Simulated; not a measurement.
# Zr2C2, PBE: a self-consistent calculation at fixed positions

Program: an electronic-structure code (development build), plane waves with its own PAW datasets. The cell is strained, with displaced atoms. It was generated, and needn't be a real material.

## Input

Lengths are in Å, energies in eV and positions fractional. Keys for the starting density, mixing and convergence are left out.

```yaml
crystal:
  lattice:
    - [-2.435074, 4.825406, 2.361433]
    - [2.451375, -0.023169, 2.424072]
    - [2.430161, 2.411223, -0.001954]
  atoms:
    - { symbol: Zr, position: [0.978447, 0.964341, 0.026554] }
    - { symbol: Zr, position: [0.441667, 0.433207, 0.070186] }
    - { symbol: C, position: [0.229659, 0.800181, 0.437724] }
    - { symbol: C, position: [0.751261, 0.258167, 0.455544] }
kpoints:
  mp_grid: { grid: [3, 6, 6], shift: [0.5, 0.0, 0.5] }
magnetization:
  spin_polarized: false
scf:
  occupations: { method: fermi_dirac }
  lower_state_search: "off"
hamiltonian:
  pseudopotentials: { kind: paw }
  xc: pbe
basis:
  ecutwfc: 420
```

## Result

- Free energy: -8871.8227 eV per cell, -2217.9557 eV per atom (its zero depends on the PAW datasets)
- Energy extrapolated to zero smearing: -8871.8199 eV per cell
- Valence electrons: 32
- k-points at the start of the run: 54
- Spin: not polarised

Electrons near each atom are the smooth valence density's integral over a sphere (radii in Å: Zr 1.40, C 1.06). The spheres may overlap, only waves up to 11 Å⁻¹ are summed, and the values aren't ionic charges.

| Atom | Electrons |
|---|---|
| Zr 1 | 10.19 |
| Zr 2 | 10.19 |
| C 3 | 3.90 |
| C 4 | 3.66 |

Long-wave Fourier components of the smooth valence density, as its integral over the cell times exp(-iG·r), in electrons:

| h k l | d, Å | Re | Im |
|---|---|---|---|
| 1 0 0 | 5.553 | 1.02 | -2.06 |
| 0 1 1 | 2.935 | -0.37 | 0.35 |
| 0 1 0 | 2.931 | 1.02 | -1.13 |
| 1 0 1 | 2.920 | -0.56 | 0.05 |
| 1 -1 0 | 2.825 | 6.64 | -1.90 |
| 0 0 1 | 2.792 | 6.01 | -4.77 |
| 1 1 1 | 2.789 | 6.02 | 1.92 |
| 2 0 0 | 2.776 | 4.79 | 4.54 |
| 1 -1 -1 | 2.437 | 12.2 | 1.68 |
| 2 0 1 | 2.418 | 11.8 | 3.35 |
| 1 1 0 | 2.409 | 10.7 | 4.07 |
| 2 -1 0 | 2.241 | -0.64 | -1.24 |
| 1 0 -1 | 2.213 | 1.01 | -1.57 |
| 2 1 1 | 2.204 | 0.55 | -1.25 |

This state isn't known to be the ground state.
